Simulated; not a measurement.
# IrCs2Br6, r2SCAN: a self-consistent calculation at fixed positions

Program: an electronic-structure code (development build), plane waves with its own PAW datasets. The cell is a known structure type with other elements put in, at an estimated volume. It was generated, and needn't be a real material.

## Input

Lengths are in Å, energies in eV and positions fractional. Keys for the starting density, mixing and convergence are left out.

```yaml
crystal:
  lattice:
    - [7.49202, 0.0, 0.0]
    - [-3.74601, 6.488283, 0.0]
    - [0.0, 0.0, 6.011284]
  atoms:
    - { symbol: Ir, position: [0.0, 0.0, 0.5] }
    - { symbol: Cs, position: [0.6667, 0.3333, 0.19957] }
    - { symbol: Cs, position: [0.3333, 0.6667, 0.80043] }
    - { symbol: Br, position: [0.1497, 0.2995, 0.2862] }
    - { symbol: Br, position: [0.7005, 0.8502, 0.2862] }
    - { symbol: Br, position: [0.1498, 0.8503, 0.2862] }
    - { symbol: Br, position: [0.2995, 0.1497, 0.7138] }
    - { symbol: Br, position: [0.8502, 0.7005, 0.7138] }
    - { symbol: Br, position: [0.8503, 0.1498, 0.7138] }
kpoints:
  mp_grid: { grid: [3, 3, 3], shift: [0.0, 0.0, 0.0] }
magnetization:
  spin_polarized: false
scf:
  occupations: { method: fermi_dirac }
  lower_state_search: "off"
hamiltonian:
  pseudopotentials: { kind: paw }
  xc: r2scan
basis:
  ecutwfc: 500
```

## Result

- Free energy: -40086.7036 eV per cell, -4454.0782 eV per atom (its zero depends on the PAW datasets)
- Energy extrapolated to zero smearing: -40086.6023 eV per cell
- Valence electrons: 77
- k-points at the start of the run: 10
- Spin: not polarised

Electrons near each atom are the smooth valence density's integral over a sphere (radii in Å: Ir 1.40, Cs 1.40, Br 1.40). The spheres may overlap, only waves up to 11 Å⁻¹ are summed, and the values aren't ionic charges.

| Atom | Electrons |
|---|---|
| Ir 1 | 16.55 |
| Cs 2 | 6.67 |
| Cs 3 | 6.67 |
| Br 4 | 6.26 |
| Br 5 | 6.26 |
| Br 6 | 6.26 |
| Br 7 | 6.26 |
| Br 8 | 6.26 |
| Br 9 | 6.26 |

Long-wave Fourier components of the smooth valence density, as its integral over the cell times exp(-iG·r), in electrons:

| h k l | d, Å | Re | Im |
|---|---|---|---|
| 0 1 0 | 6.488 | 18.3 | 0.00 |
| 1 0 0 | 6.488 | 18.3 | 0.00 |
| 1 -1 0 | 6.488 | 18.3 | 0.00 |
| 0 0 1 | 6.011 | -18.2 | 0.00 |
| 0 1 1 | 4.410 | -18.7 | 0.00 |
| 0 1 -1 | 4.410 | -13.7 | 0.00 |
| 1 0 1 | 4.410 | -13.7 | 0.00 |
| 1 0 -1 | 4.410 | -18.7 | 0.00 |
| 1 -1 1 | 4.410 | -18.7 | 0.00 |
| 1 -1 -1 | 4.410 | -13.7 | 0.00 |
| 1 1 0 | 3.746 | 13.0 | -0.01 |
| 1 -2 0 | 3.746 | 13.0 | -0.01 |
| 2 -1 0 | 3.746 | 13.0 | 0.01 |
| 0 2 0 | 3.244 | -2.22 | 0.00 |

This state isn't known to be the ground state.
